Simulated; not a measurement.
# Co3Cl6, r2SCAN +U: a self-consistent calculation at fixed positions

Program: an electronic-structure code (development build), plane waves with its own PAW datasets. The cell is a slab in vacuum. It was generated, and needn't be a real material.

## Input

Lengths are in Å, energies in eV and positions fractional. Keys for the starting density, mixing and convergence are left out.

```yaml
crystal:
  lattice:
    - [3.570003, 0.0, 0.0]
    - [-0.166483, 5.876673, 0.0]
    - [0.0, 0.0, 21.099522]
  atoms:
    - { symbol: Co, position: [0.436116, 0.999851, 0.112287], spin: 3.0 }
    - { symbol: Co, position: [0.987559, 0.030213, 0.263787], spin: 3.0 }
    - { symbol: Co, position: [0.415268, 0.01257, 0.407232], spin: 3.0 }
    - { symbol: Cl, position: [0.403486, 0.204462, 0.020242] }
    - { symbol: Cl, position: [0.922433, 0.247037, 0.161285] }
    - { symbol: Cl, position: [0.395798, 0.238666, 0.31054] }
    - { symbol: Cl, position: [0.895479, 0.781125, 0.069764] }
    - { symbol: Cl, position: [0.469334, 0.783734, 0.21336] }
    - { symbol: Cl, position: [0.965126, 0.733209, 0.364627] }
kpoints:
  mp_grid: { grid: [5, 3, 1], shift: [0.0, 0.0, 0.0] }
magnetization:
  spin_polarized: true
scf:
  occupations: { method: fermi_dirac }
hamiltonian:
  pseudopotentials: { kind: paw }
  xc: r2scan
  hubbard:
    projectors: all-electron-ortho-atomic
    sites: [{ species: Co, l: d, u: 3.3, j: 0.66 }]
basis:
  ecutwfc: 500
```

## Result

- Free energy: -21899.4936 eV per cell, -2433.2771 eV per atom (its zero depends on the PAW datasets)
- Energy extrapolated to zero smearing: -21899.4120 eV per cell
- Valence electrons: 93
- k-points at the start of the run: 8
- Spin: collinear
- Total spin moment of the cell: about 8.5 μB

Electrons near each atom are the smooth valence density's integral over a sphere (radii in Å: Co 1.39, Cl 1.28). The spheres may overlap, only waves up to 11 Å⁻¹ are summed, and the values aren't ionic charges. The spin moments are the program's own, from other spheres that don't overlap.

| Atom | Electrons | Spin moment, μB |
|---|---|---|
| Co 1 | 16.17 | 2.61 |
| Co 2 | 16.09 | 2.59 |
| Co 3 | 15.93 | 1.99 |
| Cl 4 | 6.06 | 0.33 |
| Cl 5 | 6.25 | 0.08 |
| Cl 6 | 6.35 | 0.06 |
| Cl 7 | 6.21 | 0.09 |
| Cl 8 | 6.25 | 0.09 |
| Cl 9 | 6.18 | 0.03 |

Long-wave Fourier components of the smooth valence density, as its integral over the cell times exp(-iG·r), in electrons:

| h k l | d, Å | Re | Im |
|---|---|---|---|
| 0 0 1 | 21.099 | 8.66 | -65.0 |
| 0 0 2 | 10.550 | -11.0 | -2.71 |
| 0 0 3 | 7.033 | 6.81 | -18.8 |
| 0 1 0 | 5.877 | 49.5 | -3.91 |
| 0 1 1 | 5.661 | -1.33 | -37.6 |
| 0 1 -1 | 5.661 | 2.97 | 32.3 |
| 0 0 4 | 5.275 | -12.1 | -5.23 |
| 0 1 2 | 5.134 | -5.22 | 1.05 |
| 0 1 -2 | 5.134 | -5.37 | 2.13 |
| 0 1 3 | 4.510 | 4.77 | -15.8 |
| 0 1 -3 | 4.510 | -5.73 | 10.4 |
| 0 0 5 | 4.220 | -0.09 | -8.81 |
| 0 1 4 | 3.925 | -9.27 | -5.31 |
| 0 1 -4 | 3.925 | -6.77 | -5.74 |

This state isn't known to be the ground state.
